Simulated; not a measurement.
# HfNi4Sn, a composed functional: a self-consistent calculation at fixed positions

Program: an electronic-structure code (development build), plane waves with its own PAW datasets. The cell is a known structure type with other elements put in, then strained and with its atoms displaced. It was generated, and needn't be a real material.

## Input

Lengths are in Å, energies in eV and positions fractional. Keys for the starting density, mixing and convergence are left out.

```yaml
crystal:
  lattice:
    - [0.121814, 3.411958, 3.374558]
    - [3.674234, 0.094464, 3.401907]
    - [3.74743, 3.512504, 0.021269]
  atoms:
    - { symbol: Hf, position: [0.975776, 0.004637, 0.012801] }
    - { symbol: Ni, position: [0.630355, 0.62198, 0.618017] }
    - { symbol: Ni, position: [0.132178, 0.607475, 0.642777] }
    - { symbol: Ni, position: [0.627766, 0.635818, 0.125596] }
    - { symbol: Ni, position: [0.651992, 0.122168, 0.610342] }
    - { symbol: Sn, position: [0.26733, 0.224539, 0.257728] }
kpoints:
  mp_grid: { grid: [3, 3, 3], shift: [0, 0, 0] }
magnetization:
  spin_polarized: false
scf:
  occupations: { method: gaussian, width: 0.0221 }
hamiltonian:
  pseudopotentials: { kind: paw }
  xc:
    exchange: pbe
    correlation: pbe
    exx: { coeff: 0.416, omega: 0.115 }
basis:
  ecutwfc: 420
```

## Result

The hybrid ran on the mesh above. Its free energy and density were then corrected to a 5×5×5 mesh, by adding the change that a PBE run showed between the two meshes.

- Free energy: -45100.0001 eV per cell, -7516.6667 eV per atom (its zero depends on the PAW datasets)
- Valence electrons: 112
- k-points at the start of the run: 14
- Spin: not polarised

Electrons near each atom are the smooth valence density's integral over a sphere (radii in Å: Hf 1.40, Ni 1.38, Sn 1.40). The spheres may overlap, only waves up to 11 Å⁻¹ are summed, and the values aren't ionic charges.

| Atom | Electrons |
|---|---|
| Hf 1 | 23.79 |
| Ni 2 | 18.02 |
| Ni 3 | 17.97 |
| Ni 4 | 17.98 |
| Ni 5 | 18.00 |
| Sn 6 | 12.34 |

Long-wave Fourier components of the smooth valence density, as its integral over the cell times exp(-iG·r), in electrons:

| h k l | d, Å | Re | Im |
|---|---|---|---|
| 1 1 1 | 4.099 | -3.85 | -8.31 |
| 0 0 1 | 4.067 | -2.19 | 9.67 |
| 0 1 0 | 3.960 | -0.32 | 10.7 |
| 1 0 0 | 3.919 | -0.84 | 16.6 |
| 0 1 1 | 3.645 | 10.2 | -3.30 |
| 1 0 1 | 3.411 | 11.3 | 2.65 |
| 1 1 0 | 3.377 | 9.22 | 1.68 |
| 1 1 2 | 2.562 | 22.3 | -2.24 |
| 1 2 1 | 2.495 | 21.6 | 0.07 |
| 1 0 -1 | 2.461 | 20.7 | -1.77 |
| 1 -1 0 | 2.425 | 21.1 | 5.02 |
| 0 1 -1 | 2.403 | 20.7 | 6.14 |
| 2 1 1 | 2.397 | 20.3 | -0.74 |
| 1 2 2 | 2.212 | 30.4 | -22.6 |

This state isn't known to be the ground state.
